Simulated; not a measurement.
# MgCl2OH4, Hartree-Fock: a self-consistent calculation at fixed positions

Program: an electronic-structure code (development build), plane waves with its own PAW datasets. The cell is a crystal's, with a point defect. It was generated, and needn't be a real material.

## Input

Lengths are in Å, energies in eV and positions fractional. Keys for the starting density, mixing and convergence are left out.

```yaml
crystal:
  lattice:
    - [3.779702, 4.354289, 0.083489]
    - [3.80486, -4.376085, -0.004976]
    - [0.517972, -0.038845, -3.634371]
  atoms:
    - { symbol: Mg, position: [0.997253, 0.002603, 0.000486] }
    - { symbol: Cl, position: [0.239323, 0.236695, 0.445803] }
    - { symbol: Cl, position: [0.761719, 0.764143, 0.563808] }
    - { symbol: O, position: [0.765604, 0.230492, 0.994321] }
    - { symbol: H, position: [0.413556, 0.797925, 0.97751] }
    - { symbol: H, position: [0.200849, 0.591362, 0.023894] }
    - { symbol: H, position: [0.590094, 0.198771, 0.019936] }
    - { symbol: H, position: [0.801804, 0.408577, 0.976532] }
kpoints:
  mp_grid: { grid: [2, 2, 3], shift: [0, 0, 0] }
magnetization:
  spin_polarized: false
scf:
  occupations: { method: fermi_dirac }
hamiltonian:
  pseudopotentials: { kind: paw }
  xc: hf
basis:
  ecutwfc: 420
```

## Result

The hybrid ran on the mesh above. Its free energy and density were then corrected to a 3×3×5 mesh, by adding the change that a PBE run showed between the two meshes.

- Free energy: -4667.2604 eV per cell, -583.4075 eV per atom (its zero depends on the PAW datasets)
- Valence electrons: 34
- k-points at the start of the run: 8
- Spin: not polarised

Electrons near each atom are the smooth valence density's integral over a sphere (radii in Å: Mg 1.40, Cl 1.28, O 0.95, H 0.66). The spheres may overlap, only waves up to 11 Å⁻¹ are summed, and the values aren't ionic charges.

| Atom | Electrons |
|---|---|
| Mg 1 | 8.91 |
| Cl 2 | 6.28 |
| Cl 3 | 6.29 |
| O 4 | 6.03 |
| H 5 | 0.41 |
| H 6 | 0.42 |
| H 7 | 0.96 |
| H 8 | 0.91 |

Long-wave Fourier components of the smooth valence density, as its integral over the cell times exp(-iG·r), in electrons:

| h k l | d, Å | Re | Im |
|---|---|---|---|
| 0 1 0 | 5.705 | 9.44 | -5.61 |
| 1 0 0 | 5.689 | 9.10 | 5.63 |
| 1 -1 0 | 4.364 | 10.9 | 1.68 |
| 1 1 0 | 3.760 | 4.56 | 0.19 |
| 0 0 1 | 3.639 | 6.41 | 0.43 |
| 0 1 1 | 3.238 | 3.83 | -4.53 |
| 1 0 1 | 3.192 | 3.49 | 4.74 |
| 1 0 -1 | 2.953 | 9.11 | 4.49 |
| 0 1 -1 | 2.922 | 8.73 | -4.32 |
| 0 2 0 | 2.853 | -4.48 | -1.48 |
| 2 0 0 | 2.845 | -4.50 | 1.33 |
| 1 -1 -1 | 2.824 | -4.80 | 1.36 |
| 1 1 1 | 2.804 | 17.6 | 0.06 |
| 1 -1 1 | 2.767 | -4.66 | 1.36 |

This state isn't known to be the ground state.
